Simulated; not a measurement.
# CsRbH6B6, PBE: a self-consistent calculation at fixed positions

Program: an electronic-structure code (development build), plane waves with its own PAW datasets. The cell is a crystal's, with a point defect. It was generated, and needn't be a real material.

## Input

Lengths are in Å, energies in eV and positions fractional. Keys for the starting density, mixing and convergence are left out.

```yaml
crystal:
  lattice:
    - [0.163111, 4.803106, 4.614776]
    - [4.760501, 0.099408, 4.678479]
    - [4.828544, 4.934852, 0.031365]
  atoms:
    - { symbol: Cs, position: [0.269205, 0.244213, 0.252086] }
    - { symbol: Rb, position: [0.749575, 0.763293, 0.748186] }
    - { symbol: H, position: [0.749545, 0.217754, 0.25505] }
    - { symbol: H, position: [0.254521, 0.743183, 0.24811] }
    - { symbol: H, position: [0.222077, 0.764336, 0.763447] }
    - { symbol: H, position: [0.752808, 0.22583, 0.758708] }
    - { symbol: H, position: [0.228319, 0.278079, 0.739711] }
    - { symbol: H, position: [0.764665, 0.75207, 0.256737] }
    - { symbol: B, position: [0.864084, 0.124727, 0.12365] }
    - { symbol: B, position: [0.133843, 0.856249, 0.121275] }
    - { symbol: B, position: [0.139299, 0.864956, 0.842087] }
    - { symbol: B, position: [0.88927, 0.102491, 0.889584] }
    - { symbol: B, position: [0.120582, 0.126921, 0.87576] }
    - { symbol: B, position: [0.867519, 0.878982, 0.120233] }
kpoints:
  mp_grid: { grid: [4, 4, 3], shift: [0.0, 0.0, 0.0] }
magnetization:
  spin_polarized: false
scf:
  occupations: { method: fermi_dirac }
  lower_state_search: "off"
hamiltonian:
  pseudopotentials: { kind: paw }
  xc: pbe
basis:
  ecutwfc: 420
```

## Result

- Free energy: -9968.6231 eV per cell, -712.0445 eV per atom (its zero depends on the PAW datasets)
- Energy extrapolated to zero smearing: -9968.6231 eV per cell
- Valence electrons: 42
- k-points at the start of the run: 26
- Spin: not polarised

Electrons near each atom are the smooth valence density's integral over a sphere (radii in Å: Cs 1.40, Rb 1.40, H 0.66, B 1.15). The spheres may overlap, only waves up to 11 Å⁻¹ are summed, and the values aren't ionic charges.

| Atom | Electrons |
|---|---|
| Cs 1 | 6.70 |
| Rb 2 | 7.44 |
| H 3 | 0.89 |
| H 4 | 0.78 |
| H 5 | 1.12 |
| H 6 | 0.73 |
| H 7 | 0.78 |
| H 8 | 0.88 |
| B 9 | 3.99 |
| B 10 | 3.49 |
| B 11 | 3.86 |
| B 12 | 4.11 |
| B 13 | 3.75 |
| B 14 | 4.03 |

Long-wave Fourier components of the smooth valence density, as its integral over the cell times exp(-iG·r), in electrons:

| h k l | d, Å | Re | Im |
|---|---|---|---|
| 1 1 1 | 5.560 | 10.8 | 0.09 |
| 0 0 1 | 5.509 | 10.2 | 0.82 |
| 0 1 0 | 5.411 | 11.2 | 1.09 |
| 1 0 0 | 5.312 | 9.56 | 0.51 |
| 1 0 1 | 4.815 | -0.70 | 1.48 |
| 0 1 1 | 4.708 | -1.48 | 0.65 |
| 1 1 0 | 4.630 | -0.97 | 1.83 |
| 1 1 2 | 3.451 | 10.5 | -0.85 |
| 0 1 -1 | 3.350 | 10.5 | -0.34 |
| 1 2 1 | 3.336 | 9.73 | -0.20 |
| 2 1 1 | 3.325 | 10.2 | -0.38 |
| 1 -1 0 | 3.287 | 9.61 | 0.38 |
| 1 0 -1 | 3.268 | 9.24 | -0.67 |
| 1 0 2 | 2.927 | 2.10 | -0.55 |

This state isn't known to be the ground state.
